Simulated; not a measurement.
# P2Y2, PBE: a self-consistent calculation at fixed positions

Program: an electronic-structure code (development build), plane waves with its own PAW datasets. The cell is strained, with displaced atoms. It was generated, and needn't be a real material.

## Input

Lengths are in Å, energies in eV and positions fractional. Keys for the starting density, mixing and convergence are left out.

```yaml
crystal:
  lattice:
    - [-2.916378, -0.024554, 2.851949]
    - [2.75797, 0.067034, 2.69354]
    - [0.091587, 5.35551, 0.04248]
  atoms:
    - { symbol: P, position: [0.95309, 0.004014, 0.992308] }
    - { symbol: P, position: [0.495014, 0.549855, 0.51136] }
    - { symbol: "Y", position: [0.958969, 0.027843, 0.469031] }
    - { symbol: "Y", position: [0.511586, 0.509021, 0.01506] }
kpoints:
  mp_grid: { grid: [5, 5, 4], shift: [0.5, 0.5, 0.0] }
magnetization:
  spin_polarized: false
scf:
  occupations: { method: cold, width: 0.1558 }
  lower_state_search: "off"
hamiltonian:
  pseudopotentials: { kind: paw }
  xc: pbe
basis:
  ecutwfc: 420
```

## Result

- Free energy: -9214.5717 eV per cell, -2303.6429 eV per atom (its zero depends on the PAW datasets)
- Energy extrapolated to zero smearing: -9214.5704 eV per cell
- Valence electrons: 32
- k-points at the start of the run: 51
- Spin: not polarised

Electrons near each atom are the smooth valence density's integral over a sphere (radii in Å: P 1.39, Y 1.40). The spheres may overlap, only waves up to 11 Å⁻¹ are summed, and the values aren't ionic charges.

| Atom | Electrons |
|---|---|
| P 1 | 4.77 |
| P 2 | 4.73 |
| Y 3 | 9.03 |
| Y 4 | 9.04 |

Long-wave Fourier components of the smooth valence density, as its integral over the cell times exp(-iG·r), in electrons:

| h k l | d, Å | Re | Im |
|---|---|---|---|
| 0 0 1 | 5.353 | 0.12 | -1.98 |
| 1 0 0 | 4.078 | -0.35 | 3.16 |
| 0 1 0 | 3.852 | 0.05 | 0.03 |
| 1 0 -1 | 3.263 | -7.17 | 0.30 |
| 1 0 1 | 3.225 | -6.53 | -0.90 |
| 0 1 1 | 3.180 | -7.10 | -0.02 |
| 0 1 -1 | 3.076 | -6.61 | 1.14 |
| 1 -1 0 | 2.833 | 12.5 | 3.08 |
| 1 1 0 | 2.769 | 12.4 | -0.23 |
| 0 0 2 | 2.676 | 11.4 | 0.77 |
| 1 -1 -1 | 2.539 | 0.14 | -0.76 |
| 1 1 1 | 2.477 | 0.07 | -1.32 |
| 1 -1 1 | 2.469 | 0.73 | -2.76 |
| 1 1 -1 | 2.443 | 0.03 | 0.82 |

This state isn't known to be the ground state.
